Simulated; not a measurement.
# K4O6Te2, a composed functional: a self-consistent calculation at fixed positions

Program: an electronic-structure code (development build), plane waves with its own PAW datasets. The cell is a crystal's, with a point defect. It was generated, and needn't be a real material.

## Input

Lengths are in Å, energies in eV and positions fractional. Keys for the starting density, mixing and convergence are left out.

```yaml
crystal:
  lattice:
    - [3.125493, 5.401995, 0.073601]
    - [-3.122228, 5.40011, 0.11557]
    - [-0.047249, 0.122959, 6.995448]
  atoms:
    - { symbol: K, position: [0.995258, 0.007811, 0.001611] }
    - { symbol: O, position: [0.264844, 0.107804, 0.268765] }
    - { symbol: O, position: [0.618865, 0.264793, 0.264748] }
    - { symbol: O, position: [0.103704, 0.623684, 0.256132] }
    - { symbol: Te, position: [0.74021, 0.881795, 0.739635] }
    - { symbol: O, position: [0.382058, 0.735756, 0.740843] }
    - { symbol: O, position: [0.895586, 0.379782, 0.746923] }
    - { symbol: K, position: [0.34685, 0.321667, 0.631896] }
    - { symbol: K, position: [0.660907, 0.665436, 0.376909] }
    - { symbol: Te, position: [0.331711, 0.341485, 0.14051] }
    - { symbol: O, position: [0.679056, 0.656457, 0.853256] }
    - { symbol: K, position: [0.003019, 0.99652, 0.499912] }
kpoints:
  mp_grid: { grid: [4, 4, 3], shift: [0.0, 0.5, 0.5] }
magnetization:
  spin_polarized: false
scf:
  occupations: { method: fermi_dirac }
  lower_state_search: "off"
hamiltonian:
  pseudopotentials: { kind: paw }
  xc: { exchange: rpbe, correlation: lyp }
basis:
  ecutwfc: 420
```

## Result

- Free energy: -23555.1173 eV per cell, -1962.9264 eV per atom (its zero depends on the PAW datasets)
- Energy extrapolated to zero smearing: -23555.0817 eV per cell
- Valence electrons: 104
- k-points at the start of the run: 24
- Spin: not polarised

Electrons near each atom are the smooth valence density's integral over a sphere (radii in Å: K 1.40, O 0.95, Te 1.40). The spheres may overlap, only waves up to 11 Å⁻¹ are summed, and the values aren't ionic charges.

| Atom | Electrons |
|---|---|
| K 1 | 7.94 |
| O 2 | 5.70 |
| O 3 | 5.74 |
| O 4 | 5.75 |
| Te 5 | 14.75 |
| O 6 | 5.39 |
| O 7 | 5.41 |
| K 8 | 7.95 |
| K 9 | 7.87 |
| Te 10 | 14.98 |
| O 11 | 5.57 |
| K 12 | 7.98 |

Long-wave Fourier components of the smooth valence density, as the integral over the cell of the density times exp(-iG·r), in electrons:

| h k l | d, Å | Re | Im |
|---|---|---|---|
| 0 0 1 | 6.992 | -1.34 | 2.17 |
| 1 0 0 | 5.410 | -2.87 | 1.38 |
| 0 1 0 | 5.405 | 2.67 | -1.40 |
| 1 1 0 | 5.399 | -7.96 | 11.9 |
| 1 1 1 | 4.347 | 8.49 | 0.61 |
| 0 1 1 | 4.338 | -19.6 | 3.15 |
| 1 0 1 | 4.291 | -19.6 | -2.05 |
| 1 0 -1 | 4.266 | 20.6 | -6.02 |
| 0 1 -1 | 4.217 | 15.0 | -11.7 |
| 1 1 -1 | 4.202 | -8.74 | 6.95 |
| 0 0 2 | 3.496 | -26.8 | -5.36 |
| 1 -1 0 | 3.124 | 28.5 | 2.90 |
| 2 1 0 | 3.120 | 20.6 | -4.47 |
| 1 2 0 | 3.117 | 20.4 | -0.66 |

This state isn't known to be the ground state.
